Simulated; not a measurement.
# TmSe, PBE: a self-consistent calculation at fixed positions

Program: an electronic-structure code (development build), plane waves with its own PAW datasets. The cell is a crystal's, with a point defect. It was generated, and needn't be a real material.

## Input

Lengths are in Å, energies in eV and positions fractional. Keys for the starting density, mixing and convergence are left out.

```yaml
crystal:
  lattice:
    - [0.02335, 2.855951, 2.829988]
    - [2.759098, 0.026022, 2.827316]
    - [2.780066, 2.874247, 0.005054]
  atoms:
    - { symbol: Tm, position: [0.997698, 0.028746, 0.017374] }
    - { symbol: Se, position: [0.494977, 0.508211, 0.462863] }
kpoints:
  mp_grid: { grid: [6, 6, 6], shift: [0.5, 0.5, 0.0] }
magnetization:
  spin_polarized: false
scf:
  occupations: { method: fermi_dirac }
  lower_state_search: "off"
hamiltonian:
  pseudopotentials: { kind: paw }
  xc: pbe
basis:
  ecutwfc: 420
```

## Result

- Free energy: -18384.0182 eV per cell, -9192.0091 eV per atom (its zero depends on the PAW datasets)
- Energy extrapolated to zero smearing: -18383.8499 eV per cell
- Valence electrons: 39
- k-points at the start of the run: 108
- Spin: not polarised

Electrons near each atom are the smooth valence density's integral over a sphere (radii in Å: Tm 1.40, Se 1.40). The spheres may overlap, only waves up to 11 Å⁻¹ are summed, and the values aren't ionic charges.

| Atom | Electrons |
|---|---|
| Tm 1 | 21.01 |
| Se 2 | 15.31 |

Long-wave Fourier components of the smooth valence density, as the integral over the cell of the density times exp(-iG·r), in electrons:

| h k l | d, Å | Re | Im |
|---|---|---|---|
| 1 1 1 | 3.267 | 4.67 | -6.98 |
| 0 0 1 | 3.259 | 5.24 | -4.49 |
| 1 0 0 | 3.231 | 5.01 | -0.12 |
| 0 1 0 | 3.227 | 4.75 | -2.38 |
| 1 0 1 | 2.852 | 25.5 | 1.32 |
| 1 1 0 | 2.826 | 25.6 | -2.74 |
| 0 1 1 | 2.758 | 24.5 | -2.41 |
| 2 1 1 | 2.010 | 18.9 | -1.13 |
| 0 1 -1 | 2.005 | 19.1 | -3.03 |
| 1 1 2 | 1.998 | 17.8 | -1.01 |
| 1 2 1 | 1.974 | 17.9 | -3.82 |
| 1 0 -1 | 1.973 | 18.9 | -0.12 |
| 1 -1 0 | 1.967 | 18.8 | 2.84 |
| 2 1 2 | 1.722 | 3.40 | -6.63 |

This state isn't known to be the ground state. Spin polarisation was switched off, and a magnetic state may lie much lower.
